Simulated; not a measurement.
# Ir2Sn8Li2, PBE: a self-consistent calculation at fixed positions

Program: an electronic-structure code (development build), plane waves with its own PAW datasets. The cell is strained, with displaced atoms. It was generated, and needn't be a real material.

## Input

Lengths are in Å, energies in eV and positions fractional. Keys for the starting density, mixing and convergence are left out.

```yaml
crystal:
  lattice:
    - [0.020918, 6.653139, -0.005383]
    - [6.726038, 0.020918, -0.02004]
    - [3.390709, 3.341657, -5.817193]
  atoms:
    - { symbol: Ir, position: [0.245998, 0.247752, 0.503543] }
    - { symbol: Ir, position: [0.763104, 0.753623, 0.488684] }
    - { symbol: Sn, position: [0.713376, 0.523692, 0.279177] }
    - { symbol: Sn, position: [0.518184, 0.013675, 0.287029] }
    - { symbol: Sn, position: [0.026519, 0.212047, 0.268127] }
    - { symbol: Sn, position: [0.202217, 0.689768, 0.278594] }
    - { symbol: Sn, position: [0.799108, 0.306591, 0.715348] }
    - { symbol: Sn, position: [0.980873, 0.796065, 0.719593] }
    - { symbol: Sn, position: [0.477147, 0.97781, 0.723215] }
    - { symbol: Sn, position: [0.311116, 0.467251, 0.72163] }
    - { symbol: Li, position: [0.001076, 0.98665, 0.006637] }
    - { symbol: Li, position: [0.49429, 0.489725, 0.014252] }
kpoints:
  mp_grid: { grid: [3, 3, 3], shift: [0.5, 0.5, 0.0] }
magnetization:
  spin_polarized: false
scf:
  occupations: { method: fermi_dirac }
  lower_state_search: "off"
hamiltonian:
  pseudopotentials: { kind: paw }
  xc: pbe
basis:
  ecutwfc: 420
```

## Result

- Free energy: -72477.0620 eV per cell, -6039.7552 eV per atom (its zero depends on the PAW datasets)
- Energy extrapolated to zero smearing: -72477.0133 eV per cell
- Valence electrons: 152
- k-points at the start of the run: 14
- Spin: not polarised

Electrons near each atom are the smooth valence density's integral over a sphere (radii in Å: Ir 1.40, Sn 1.40, Li 1.40). The spheres may overlap, only waves up to 11 Å⁻¹ are summed, and the values aren't ionic charges.

| Atom | Electrons |
|---|---|
| Ir 1 | 15.97 |
| Ir 2 | 16.00 |
| Sn 3 | 12.28 |
| Sn 4 | 12.25 |
| Sn 5 | 12.26 |
| Sn 6 | 12.28 |
| Sn 7 | 12.27 |
| Sn 8 | 12.24 |
| Sn 9 | 12.24 |
| Sn 10 | 12.25 |
| Li 11 | 2.76 |
| Li 12 | 2.74 |

Long-wave Fourier components of the smooth valence density, as its integral over the cell times exp(-iG·r), in electrons:

| h k l | d, Å | Re | Im |
|---|---|---|---|
| 0 1 1 | 5.835 | 1.64 | 0.84 |
| 0 1 0 | 5.805 | -1.54 | -0.24 |
| 0 0 1 | 5.804 | -41.4 | -1.12 |
| 1 0 1 | 5.776 | 0.41 | -2.41 |
| 1 0 0 | 5.768 | 1.48 | -0.52 |
| 1 1 1 | 4.745 | 7.52 | 1.56 |
| 1 -1 0 | 4.715 | 6.96 | -1.38 |
| 1 1 2 | 3.683 | -14.8 | -1.86 |
| 1 -1 -1 | 3.665 | -16.9 | 0.30 |
| 1 1 0 | 3.664 | -18.3 | 0.28 |
| 1 -1 1 | 3.654 | -12.5 | 1.88 |
| 0 2 1 | 3.363 | -5.89 | -0.26 |
| 0 1 2 | 3.363 | -1.67 | 1.11 |
| 1 0 2 | 3.347 | -0.86 | -1.40 |

This state isn't known to be the ground state.
